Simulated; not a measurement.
# C3NFH8, r2SCAN: a self-consistent calculation at fixed positions

Program: an electronic-structure code (development build), plane waves with its own PAW datasets. The system is an isolated atom, molecule or cluster in a periodic box.

## Input

Lengths are in Å, energies in eV and positions fractional. Keys for the starting density, mixing and convergence are left out.

```yaml
crystal:
  lattice:
    - [12.553766, 0.0, 0.0]
    - [0.0, 11.855906, 0.0]
    - [0.0, 0.0, 12.800844]
  atoms:
    - { symbol: C, position: [0.406930649, 0.511064637, 0.545122404] }
    - { symbol: C, position: [0.525906293, 0.539649565, 0.568838216] }
    - { symbol: "N", position: [0.595665407, 0.45802319, 0.509693601] }
    - { symbol: C, position: [0.591329222, 0.49768362, 0.400349353] }
    - { symbol: F, position: [0.391908944, 0.401459213, 0.579290513] }
    - { symbol: H, position: [0.387228182, 0.521989333, 0.467118254] }
    - { symbol: H, position: [0.360008042, 0.569932833, 0.597996762] }
    - { symbol: H, position: [0.54367867, 0.524120399, 0.646940702] }
    - { symbol: H, position: [0.543182988, 0.618801221, 0.548067358] }
    - { symbol: H, position: [0.558246871, 0.381198779, 0.510439678] }
    - { symbol: H, position: [0.508311943, 0.469836896, 0.369260205] }
    - { symbol: H, position: [0.601437647, 0.583966664, 0.397714901] }
    - { symbol: H, position: [0.639991958, 0.447369813, 0.353059298] }
kpoints:
  mp_grid: { grid: [1, 1, 1], shift: [0.0, 0.0, 0.0] }
magnetization:
  spin_polarized: false
scf:
  occupations: { method: methfessel_paxton, width: 0.0114 }
  lower_state_search: "off"
hamiltonian:
  pseudopotentials: { kind: paw }
  xc: r2scan
basis:
  ecutwfc: 500
```

## Result

- Free energy: -2077.0612 eV per cell, -159.7739 eV per atom (its zero depends on the PAW datasets)
- Energy extrapolated to zero smearing: -2077.0612 eV per cell
- Valence electrons: 32
- k-points at the start of the run: 1
- Spin: not polarised

Electrons near each atom are the smooth valence density's integral over a sphere (radii in Å: C 1.06, N 1.02, F 0.96, H 0.66). The spheres may overlap, only waves up to 11 Å⁻¹ are summed, and the values aren't ionic charges.

| Atom | Electrons |
|---|---|
| C 1 | 4.83 |
| C 2 | 4.80 |
| N 3 | 5.43 |
| C 4 | 4.73 |
| F 5 | 6.85 |
| H 6 | 0.96 |
| H 7 | 0.84 |
| H 8 | 0.95 |
| H 9 | 1.01 |
| H 10 | 0.96 |
| H 11 | 0.82 |
| H 12 | 0.96 |
| H 13 | 0.94 |

Long-wave Fourier components of the smooth valence density, as the integral over the cell of the density times exp(-iG·r), in electrons:

| h k l | d, Å | Re | Im |
|---|---|---|---|
| 0 0 1 | 12.801 | -27.6 | 3.54 |
| 1 0 0 | 12.554 | -26.1 | -0.05 |
| 0 1 0 | 11.856 | -28.7 | -3.56 |
| 1 0 1 | 8.963 | 26.9 | -2.70 |
| 1 0 -1 | 8.963 | 18.2 | 3.30 |
| 0 1 1 | 8.698 | 25.8 | 0.43 |
| 0 1 -1 | 8.698 | 23.8 | 5.94 |
| 1 1 0 | 8.620 | 22.1 | 2.11 |
| 1 -1 0 | 8.620 | 24.9 | -2.99 |
| 1 1 1 | 7.150 | -23.5 | -0.91 |
| 1 1 -1 | 7.150 | -14.6 | -3.43 |
| 1 -1 1 | 7.150 | -24.5 | 5.90 |
| 1 -1 -1 | 7.150 | -18.3 | -1.08 |
| 0 0 2 | 6.400 | 17.0 | -6.83 |

This state isn't known to be the ground state.
